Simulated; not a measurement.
# Ti2As2, PBE with spin-orbit coupling: a self-consistent calculation at fixed positions

Program: an electronic-structure code (development build), plane waves with its own PAW datasets. The cell is a known structure type with other elements put in, then strained and with its atoms displaced. It was generated, and needn't be a real material.

## Input

Lengths are in Å, energies in eV and positions fractional. Keys for the starting density, mixing and convergence are left out.

```yaml
crystal:
  lattice:
    - [2.036045, 3.357767, 0.015823]
    - [-1.8547, 3.253067, 0.06654]
    - [-0.077665, 0.072819, 5.961947]
  atoms:
    - { symbol: Ti, position: [0.006362, 0.997796, 0.0041], spin: 1, spin_axis: [-0.01302, 0.01221, 0.99984] }
    - { symbol: Ti, position: [0.006432, 0.98901, 0.503121], spin: -1, spin_axis: [-0.01302, 0.01221, 0.99984] }
    - { symbol: As, position: [0.327929, 0.343798, 0.254416] }
    - { symbol: As, position: [0.67384, 0.662827, 0.744257] }
kpoints:
  mp_grid: { grid: [5, 6, 3], shift: [0.5, 0.0, 0.0] }
magnetization:
  noncollinear: true
  spin_orbit: true
scf:
  occupations: { method: methfessel_paxton, width: 0.0415 }
hamiltonian:
  pseudopotentials: { kind: paw_fr }
  xc: pbe
basis:
  ecutwfc: 420
```

## Result

- Free energy: -14715.4077 eV per cell, -3678.8519 eV per atom (its zero depends on the PAW datasets)
- Energy extrapolated to zero smearing: -14715.4077 eV per cell
- Valence electrons: 54
- k-points at the start of the run: 90
- Spin: spinor wavefunctions, with every site's spin moment under 0.01 μB

Electrons near each atom are the smooth valence density's integral over a sphere (radii in Å: Ti 1.40, As 1.40). The spheres may overlap, only waves up to 11 Å⁻¹ are summed, and the values aren't ionic charges.

| Atom | Electrons |
|---|---|
| Ti 1 | 10.82 |
| Ti 2 | 10.87 |
| As 3 | 14.25 |
| As 4 | 14.25 |

Long-wave Fourier components of the smooth valence density, as its integral over the cell times exp(-iG·r), in electrons:

| h k l | d, Å | Re | Im |
|---|---|---|---|
| 0 0 1 | 5.959 | -0.86 | -0.07 |
| 1 0 0 | 3.432 | 5.89 | -0.59 |
| 1 1 0 | 3.301 | 5.04 | 0.30 |
| 0 1 0 | 3.271 | 4.05 | 0.89 |
| 1 0 -1 | 2.987 | 18.1 | -0.13 |
| 0 0 2 | 2.979 | -5.83 | -0.83 |
| 1 0 1 | 2.960 | -17.4 | -0.02 |
| 1 1 1 | 2.920 | 17.4 | -0.83 |
| 0 1 1 | 2.912 | -16.3 | -0.17 |
| 1 1 -1 | 2.857 | -16.6 | 0.17 |
| 0 1 -1 | 2.825 | 16.6 | -0.76 |
| 1 0 -2 | 2.262 | 17.6 | -0.03 |
| 0 1 2 | 2.243 | 20.3 | -0.17 |
| 1 1 2 | 2.241 | 17.9 | -0.60 |

This state isn't known to be the ground state.
